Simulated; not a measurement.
# Cs2FeF6Y, a composed functional: a self-consistent calculation at fixed positions

Program: an electronic-structure code (development build), plane waves with its own PAW datasets. The cell is a known structure type with other elements put in, then strained and with its atoms displaced. It was generated, and needn't be a real material.

## Input

Lengths are in Å, energies in eV and positions fractional. Keys for the starting density, mixing and convergence are left out.

```yaml
crystal:
  lattice:
    - [0.01079, 4.382161, 4.42836]
    - [4.394197, 0.013976, 4.425173]
    - [4.448889, 4.433667, -0.040716]
  atoms:
    - { symbol: Cs, position: [0.249293, 0.212761, 0.27803] }
    - { symbol: Cs, position: [0.785105, 0.714243, 0.704075] }
    - { symbol: Fe, position: [0.028528, 0.015142, 0.983943] }
    - { symbol: F, position: [0.779469, 0.213407, 0.199103] }
    - { symbol: F, position: [0.215358, 0.766948, 0.226535] }
    - { symbol: F, position: [0.231613, 0.811668, 0.72507] }
    - { symbol: F, position: [0.746383, 0.226307, 0.785291] }
    - { symbol: F, position: [0.249606, 0.227491, 0.7427] }
    - { symbol: F, position: [0.729861, 0.806238, 0.220813] }
    - { symbol: "Y", position: [0.450829, 0.526654, 0.522454] }
kpoints:
  mp_grid: { grid: [4, 4, 4], shift: [0.0, 0.5, 0.5] }
magnetization:
  spin_polarized: false
scf:
  occupations: { method: fermi_dirac, width: 0.0658 }
  lower_state_search: "off"
hamiltonian:
  pseudopotentials: { kind: paw }
  xc: { exchange: r2scan, correlation: pbesol }
basis:
  ecutwfc: 500
```

## Result

- Free energy: -24625.6852 eV per cell, -2462.5685 eV per atom (its zero depends on the PAW datasets)
- Energy extrapolated to zero smearing: -24625.6123 eV per cell
- Valence electrons: 87
- k-points at the start of the run: 32
- Spin: not polarised

Electrons near each atom are the smooth valence density's integral over a sphere (radii in Å: Cs 1.40, Fe 1.40, F 0.96, Y 1.40). The spheres may overlap, only waves up to 11 Å⁻¹ are summed, and the values aren't ionic charges.

| Atom | Electrons |
|---|---|
| Cs 1 | 6.74 |
| Cs 2 | 6.73 |
| Fe 3 | 16.10 |
| F 4 | 6.78 |
| F 5 | 6.78 |
| F 6 | 6.79 |
| F 7 | 6.73 |
| F 8 | 6.79 |
| F 9 | 6.73 |
| Y 10 | 8.86 |

Long-wave Fourier components of the smooth valence density, as its integral over the cell times exp(-iG·r), in electrons:

| h k l | d, Å | Re | Im |
|---|---|---|---|
| 0 0 1 | 5.162 | 7.61 | 2.57 |
| 1 1 1 | 5.099 | 13.7 | -1.39 |
| 1 0 0 | 5.082 | 9.92 | -4.86 |
| 0 1 0 | 5.077 | 14.9 | -0.62 |
| 1 1 0 | 4.447 | 22.4 | -2.97 |
| 0 1 1 | 4.416 | 24.3 | -7.02 |
| 1 0 1 | 4.400 | 22.9 | 4.52 |
| 1 0 -1 | 3.149 | 11.5 | 3.53 |
| 0 1 -1 | 3.141 | 12.5 | -3.06 |
| 1 1 2 | 3.140 | 13.6 | -2.68 |
| 1 2 1 | 3.118 | 13.5 | -0.21 |
| 2 1 1 | 3.115 | 11.8 | -4.94 |
| 1 -1 0 | 3.094 | 11.8 | -0.24 |
| 1 1 -1 | 2.694 | 5.97 | -4.14 |

This state isn't known to be the ground state.
